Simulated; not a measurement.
# Ag4Zn3Se16H4, r2SCAN: a self-consistent calculation at fixed positions

Program: an electronic-structure code (development build), plane waves with its own PAW datasets. The cell is a crystal's, with a point defect. It was generated, and needn't be a real material.

## Input

Lengths are in Å, energies in eV and positions fractional. Keys for the starting density, mixing and convergence are left out.

```yaml
crystal:
  lattice:
    - [8.008576, 6.419798, -0.041151]
    - [2.664591, -6.413639, 0.024834]
    - [0.01344, 0.032574, -7.309118]
  atoms:
    - { symbol: Ag, position: [0.382399, 0.771673, 0.64465] }
    - { symbol: Ag, position: [0.881866, 0.266918, 0.639802] }
    - { symbol: Ag, position: [0.080172, 0.690501, 0.145365] }
    - { symbol: Ag, position: [0.580114, 0.175665, 0.153278] }
    - { symbol: Zn, position: [0.229067, 0.230652, 0.891498] }
    - { symbol: Zn, position: [0.237753, 0.243925, 0.396487] }
    - { symbol: Zn, position: [0.734353, 0.731307, 0.397564] }
    - { symbol: Se, position: [0.357985, 0.455237, 0.652679] }
    - { symbol: Se, position: [0.855693, 0.962469, 0.64991] }
    - { symbol: Se, position: [0.412272, 0.295691, 0.144625] }
    - { symbol: Se, position: [0.908546, 0.792783, 0.149846] }
    - { symbol: Se, position: [0.022162, 0.331133, 0.440092] }
    - { symbol: Se, position: [0.523321, 0.842447, 0.422034] }
    - { symbol: Se, position: [0.172889, 0.86053, 0.924823] }
    - { symbol: Se, position: [0.685977, 0.368646, 0.92796] }
    - { symbol: Se, position: [0.291317, 0.606876, 0.426171] }
    - { symbol: Se, position: [0.790447, 0.112315, 0.429802] }
    - { symbol: Se, position: [0.447607, 0.134396, 0.932929] }
    - { symbol: Se, position: [0.948229, 0.626325, 0.928872] }
    - { symbol: Se, position: [0.100581, 0.276015, 0.153509] }
    - { symbol: Se, position: [0.600573, 0.781008, 0.149349] }
    - { symbol: Se, position: [0.200282, 0.026411, 0.651949] }
    - { symbol: Se, position: [0.691294, 0.519538, 0.652864] }
    - { symbol: H, position: [0.020687, 0.345749, 0.138817] }
    - { symbol: H, position: [0.517283, 0.847898, 0.14269] }
    - { symbol: H, position: [0.180587, 0.844325, 0.638843] }
    - { symbol: H, position: [0.688077, 0.355999, 0.636864] }
kpoints:
  mp_grid: { grid: [2, 3, 3], shift: [0.0, 0.5, 0.5] }
magnetization:
  spin_polarized: false
scf:
  occupations: { method: fermi_dirac, width: 0.1143 }
  lower_state_search: "off"
hamiltonian:
  pseudopotentials: { kind: paw }
  xc: r2scan
total_charge: 1
basis:
  ecutwfc: 500
```

## Result

- Free energy: -128063.7707 eV per cell, -4743.1026 eV per atom (its zero depends on the PAW datasets)
- Energy extrapolated to zero smearing: -128063.5478 eV per cell
- Valence electrons: 371
- k-points at the start of the run: 10
- Spin: not polarised

Electrons near each atom are the smooth valence density's integral over a sphere (radii in Å: Ag 1.40, Zn 1.40, Se 1.40, H 0.66). The spheres may overlap, only waves up to 11 Å⁻¹ are summed, and the values aren't ionic charges.

| Atom | Electrons |
|---|---|
| Ag 1 | 19.09 |
| Ag 2 | 19.57 |
| Ag 3 | 19.26 |
| Ag 4 | 18.99 |
| Zn 5 | 11.71 |
| Zn 6 | 11.69 |
| Zn 7 | 11.59 |
| Se 8 | 15.70 |
| Se 9 | 15.85 |
| Se 10 | 16.04 |
| Se 11 | 15.88 |
| Se 12 | 16.03 |
| Se 13 | 15.74 |
| Se 14 | 15.89 |
| Se 15 | 15.48 |
| Se 16 | 15.98 |
| Se 17 | 16.32 |
| Se 18 | 16.10 |
| Se 19 | 15.95 |
| Se 20 | 15.93 |
| Se 21 | 15.83 |
| Se 22 | 15.88 |
| Se 23 | 15.77 |
| H 24 | 1.39 |
| H 25 | 1.36 |
| H 26 | 1.00 |
| H 27 | 1.21 |

Long-wave Fourier components of the smooth valence density, as its integral over the cell times exp(-iG·r), in electrons:

| h k l | d, Å | Re | Im |
|---|---|---|---|
| 1 0 0 | 9.859 | 1.22 | -10.6 |
| 0 0 1 | 7.309 | -9.69 | -6.47 |
| 0 1 0 | 6.671 | 2.15 | -12.6 |
| 1 -1 0 | 6.415 | 2.00 | 0.40 |
| 1 0 1 | 5.890 | 8.66 | -5.92 |
| 1 0 -1 | 5.853 | -5.89 | -11.0 |
| 0 1 -1 | 4.939 | -7.09 | -3.57 |
| 2 0 0 | 4.929 | -10.1 | 6.19 |
| 1 1 0 | 4.925 | -12.4 | 4.37 |
| 0 1 1 | 4.915 | 8.23 | -5.97 |
| 1 -1 1 | 4.843 | 16.0 | -106 |
| 1 -1 -1 | 4.800 | -33.9 | -102 |
| 2 -1 0 | 4.627 | 0.76 | -12.1 |
| 2 0 1 | 4.099 | -2.48 | -88.6 |

This state isn't known to be the ground state.
